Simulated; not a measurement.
# Be2F6, r2SCAN: a self-consistent calculation at fixed positions

Program: an electronic-structure code (development build), plane waves with its own PAW datasets. The cell is a known structure type with other elements put in, at an estimated volume. It was generated, and needn't be a real material.

## Input

Lengths are in Å, energies in eV and positions fractional. Keys for the starting density, mixing and convergence are left out.

```yaml
crystal:
  lattice:
    - [4.537047, 0.0, 0.0]
    - [-2.268523, 3.929201, 0.0]
    - [0.0, -2.619464, 4.302835]
  atoms:
    - { symbol: Be, position: [0.0, 0.0, 0.0] }
    - { symbol: Be, position: [0.5, 0.0, 0.5] }
    - { symbol: F, position: [0.909, 0.5, 0.75] }
    - { symbol: F, position: [0.25, 0.159, 0.75] }
    - { symbol: F, position: [0.591, 0.841, 0.75] }
    - { symbol: F, position: [0.091, 0.5, 0.25] }
    - { symbol: F, position: [0.75, 0.841, 0.25] }
    - { symbol: F, position: [0.409, 0.159, 0.25] }
kpoints:
  mp_grid: { grid: [5, 5, 4], shift: [0.0, 0.5, 0.5] }
magnetization:
  spin_polarized: false
scf:
  occupations: { method: fermi_dirac, width: 0.0143 }
  lower_state_search: "off"
hamiltonian:
  pseudopotentials: { kind: paw }
  xc: r2scan
basis:
  ecutwfc: 500
```

## Result

- Free energy: -5044.0231 eV per cell, -630.5029 eV per atom (its zero depends on the PAW datasets)
- Energy extrapolated to zero smearing: -5044.0164 eV per cell
- Valence electrons: 46
- k-points at the start of the run: 30
- Spin: not polarised

Electrons near each atom are the smooth valence density's integral over a sphere (radii in Å: Be 1.31, F 0.96). The spheres may overlap, only waves up to 11 Å⁻¹ are summed, and the values aren't ionic charges.

| Atom | Electrons |
|---|---|
| Be 1 | 2.58 |
| Be 2 | 2.58 |
| F 3 | 6.61 |
| F 4 | 6.61 |
| F 5 | 6.61 |
| F 6 | 6.61 |
| F 7 | 6.61 |
| F 8 | 6.61 |

Long-wave Fourier components of the smooth valence density, as its integral over the cell times exp(-iG·r), in electrons:

| h k l | d, Å | Re | Im |
|---|---|---|---|
| 0 1 0 | 3.356 | 1.86 | 0.00 |
| 1 0 -1 | 3.356 | 1.86 | 0.00 |
| 1 -1 1 | 3.356 | 1.86 | 0.00 |
| 0 1 -2 | 2.494 | -0.46 | 0.00 |
| 1 0 1 | 2.494 | -0.45 | 0.00 |
| 1 -1 -1 | 2.494 | -0.45 | 0.00 |
| 1 -2 1 | 2.268 | -13.2 | 0.00 |
| 2 -1 0 | 2.268 | -13.2 | 0.00 |
| 1 1 -1 | 2.268 | -13.2 | 0.00 |
| 0 0 2 | 2.151 | -25.5 | 0.00 |
| 1 -2 0 | 2.007 | 20.6 | 0.00 |
| 1 -2 2 | 2.007 | -20.6 | 0.00 |
| 1 1 0 | 2.007 | -20.6 | 0.00 |
| 1 1 -2 | 2.007 | 20.6 | 0.00 |

This state isn't known to be the ground state.
